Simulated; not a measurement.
# Cl, PBE: a self-consistent calculation at fixed positions

Program: an electronic-structure code (development build), plane waves with its own PAW datasets. The system is an isolated atom, molecule or cluster in a periodic box.

## Input

Lengths are in Å, energies in eV and positions fractional. Keys for the starting density, mixing and convergence are left out.

```yaml
crystal:
  lattice:
    - [10.020293, 0.0, 0.0]
    - [0.0, 11.042063, 0.0]
    - [0.0, 0.0, 9.38209]
  atoms:
    - { symbol: Cl, position: [0.516011, 0.937496, 0.776158] }
kpoints:
  mp_grid: { grid: [1, 1, 1], shift: [0.0, 0.0, 0.0] }
magnetization:
  spin_polarized: false
scf:
  occupations: { method: cold, width: 0.1535 }
  lower_state_search: "off"
hamiltonian:
  pseudopotentials: { kind: paw }
  xc: pbe
basis:
  ecutwfc: 420
```

## Result

- Free energy: -1077.7298 eV per cell, -1077.7298 eV per atom (its zero depends on the PAW datasets)
- Energy extrapolated to zero smearing: -1077.7166 eV per cell
- Valence electrons: 7
- k-points at the start of the run: 1
- Spin: not polarised

Electrons near each atom are the smooth valence density's integral over a sphere (radii in Å: Cl 1.28). The spheres may overlap, only waves up to 11 Å⁻¹ are summed, and the values aren't ionic charges.

| Atom | Electrons |
|---|---|
| Cl 1 | 5.82 |

Long-wave Fourier components of the smooth valence density, as its integral over the cell times exp(-iG·r), in electrons:

| h k l | d, Å | Re | Im |
|---|---|---|---|
| 0 1 0 | 11.042 | 6.11 | 2.53 |
| 1 0 0 | 10.020 | -6.51 | 0.66 |
| 0 0 1 | 9.382 | 1.06 | 6.39 |
| 1 1 0 | 7.420 | -5.93 | -1.78 |
| 1 -1 0 | 7.420 | -5.45 | 2.93 |
| 0 1 1 | 7.150 | -1.39 | 5.97 |
| 0 1 -1 | 7.150 | 3.24 | -5.21 |
| 1 0 1 | 6.849 | -1.59 | -5.85 |
| 1 0 -1 | 6.849 | -0.39 | 6.05 |
| 1 1 1 | 5.820 | 0.73 | -5.69 |
| 1 1 -1 | 5.820 | -2.53 | 5.15 |
| 1 -1 1 | 5.820 | -3.51 | -4.54 |
| 1 -1 -1 | 5.820 | 1.85 | 5.43 |
| 0 2 0 | 5.521 | 3.97 | 3.97 |

This state isn't known to be the ground state.
